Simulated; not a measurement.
# Pb3S6, revPBE0: a self-consistent calculation at fixed positions

Program: an electronic-structure code (development build), plane waves with its own PAW datasets. The cell is a known structure type with other elements put in, at an estimated volume. It was generated, and needn't be a real material.

## Input

Lengths are in Å, energies in eV and positions fractional. Keys for the starting density, mixing and convergence are left out.

```yaml
crystal:
  lattice:
    - [3.877241, 0.0, 0.0]
    - [-1.93862, 3.357791, 0.0]
    - [0.0, 0.0, 17.813866]
  atoms:
    - { symbol: Pb, position: [0.0, 0.0, 0.0] }
    - { symbol: Pb, position: [0.0, 0.0, 0.33333] }
    - { symbol: Pb, position: [0.66667, 0.33333, 0.66667] }
    - { symbol: S, position: [0.0, 0.0, 0.579] }
    - { symbol: S, position: [0.33333, 0.66667, 0.088] }
    - { symbol: S, position: [0.66667, 0.33333, 0.912] }
    - { symbol: S, position: [0.33333, 0.66667, 0.755] }
    - { symbol: S, position: [0.66667, 0.33333, 0.245] }
    - { symbol: S, position: [0.33333, 0.66667, 0.421] }
kpoints:
  mp_grid: { grid: [3, 3, 1], shift: [0, 0, 0] }
magnetization:
  spin_polarized: false
scf:
  occupations: { method: fermi_dirac }
hamiltonian:
  pseudopotentials: { kind: paw }
  xc: revpbe0
basis:
  ecutwfc: 420
```

## Result

The hybrid ran on the mesh above. Its free energy and density were then corrected to a 5×5×1 mesh, by adding the change that a revPBE run showed between the two meshes.

- Free energy: -41172.2294 eV per cell, -4574.6922 eV per atom (its zero depends on the PAW datasets)
- Valence electrons: 78
- k-points at the start of the run: 3
- Spin: not polarised

Electrons near each atom are the smooth valence density's integral over a sphere (radii in Å: Pb 1.40, S 1.32). The spheres may overlap, only waves up to 11 Å⁻¹ are summed, and the values aren't ionic charges.

| Atom | Electrons |
|---|---|
| Pb 1 | 11.86 |
| Pb 2 | 11.86 |
| Pb 3 | 11.86 |
| S 4 | 5.18 |
| S 5 | 5.17 |
| S 6 | 5.17 |
| S 7 | 5.17 |
| S 8 | 5.17 |
| S 9 | 5.17 |

Long-wave Fourier components of the smooth valence density, as its integral over the cell times exp(-iG·r), in electrons:

| h k l | d, Å | Re | Im |
|---|---|---|---|
| 0 0 1 | 17.814 | 0.04 | 0.00 |
| 0 0 2 | 8.907 | -0.04 | 0.00 |
| 0 0 3 | 5.938 | 31.8 | 0.00 |
| 0 0 4 | 4.454 | -0.06 | -0.01 |
| 0 0 5 | 3.563 | 0.10 | 0.00 |
| 0 1 0 | 3.358 | 7.70 | -4.44 |
| 1 0 0 | 3.358 | 7.70 | 4.44 |
| 1 -1 0 | 3.358 | 7.70 | -4.44 |
| 1 -1 1 | 3.300 | 6.93 | -7.17 |
| 1 -1 -1 | 3.300 | -2.77 | 9.58 |
| 0 1 1 | 3.300 | 6.93 | -7.17 |
| 0 1 -1 | 3.300 | -2.77 | 9.58 |
| 1 0 1 | 3.300 | -2.77 | -9.58 |
| 1 0 -1 | 3.300 | 6.93 | 7.17 |

This state isn't known to be the ground state.
